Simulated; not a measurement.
# Ir2Mo6, PBE: a self-consistent calculation at fixed positions

Program: an electronic-structure code (development build), plane waves with its own PAW datasets. The cell is a known structure type with other elements put in, then strained and with its atoms displaced. It was generated, and needn't be a real material.

## Input

Lengths are in Å, energies in eV and positions fractional. Keys for the starting density, mixing and convergence are left out.

```yaml
crystal:
  lattice:
    - [5.089209, -0.040303, 0.063305]
    - [-0.040303, 5.015418, 0.097244]
    - [0.063305, 0.097244, 4.977779]
  atoms:
    - { symbol: Ir, position: [0.999334, 0.000909, 0.000969] }
    - { symbol: Ir, position: [0.500845, 0.49457, 0.49203] }
    - { symbol: Mo, position: [0.247753, 0.005829, 0.498572] }
    - { symbol: Mo, position: [0.500399, 0.749298, 0.011881] }
    - { symbol: Mo, position: [0.755536, 0.006708, 0.503734] }
    - { symbol: Mo, position: [0.501193, 0.257036, 0.997433] }
    - { symbol: Mo, position: [0.990768, 0.489923, 0.758828] }
    - { symbol: Mo, position: [0.984178, 0.501463, 0.243092] }
kpoints:
  mp_grid: { grid: [4, 4, 4], shift: [0.5, 0.5, 0.0] }
magnetization:
  spin_polarized: false
scf:
  occupations: { method: gaussian, width: 0.0654 }
  lower_state_search: "off"
hamiltonian:
  pseudopotentials: { kind: paw }
  xc: pbe
basis:
  ecutwfc: 420
```

## Result

- Free energy: -53607.3029 eV per cell, -6700.9129 eV per atom (its zero depends on the PAW datasets)
- Energy extrapolated to zero smearing: -53607.2939 eV per cell
- Valence electrons: 118
- k-points at the start of the run: 32
- Spin: not polarised

Electrons near each atom are the smooth valence density's integral over a sphere (radii in Å: Ir 1.40, Mo 1.40). The spheres may overlap, only waves up to 11 Å⁻¹ are summed, and the values aren't ionic charges.

| Atom | Electrons |
|---|---|
| Ir 1 | 16.14 |
| Ir 2 | 16.13 |
| Mo 3 | 12.76 |
| Mo 4 | 12.81 |
| Mo 5 | 12.79 |
| Mo 6 | 12.83 |
| Mo 7 | 12.84 |
| Mo 8 | 12.86 |

Long-wave Fourier components of the smooth valence density, as its integral over the cell times exp(-iG·r), in electrons:

| h k l | d, Å | Re | Im |
|---|---|---|---|
| 1 0 0 | 5.088 | 0.48 | 2.01 |
| 0 1 0 | 5.012 | -0.53 | -2.02 |
| 0 0 1 | 4.974 | 1.09 | -1.27 |
| 1 0 1 | 3.603 | 5.52 | 1.24 |
| 0 1 1 | 3.602 | 5.06 | 1.67 |
| 1 -1 0 | 3.601 | 5.80 | -1.27 |
| 1 1 0 | 3.541 | 6.00 | -1.63 |
| 1 0 -1 | 3.512 | 5.28 | -0.91 |
| 0 1 -1 | 3.463 | 2.10 | 0.33 |
| 1 1 1 | 2.949 | -1.45 | -0.85 |
| 1 -1 -1 | 2.931 | -0.31 | 1.01 |
| 1 -1 1 | 2.903 | -1.18 | -0.17 |
| 1 1 -1 | 2.825 | -0.07 | 0.14 |
| 2 0 0 | 2.544 | 29.1 | 2.11 |

This state isn't known to be the ground state.
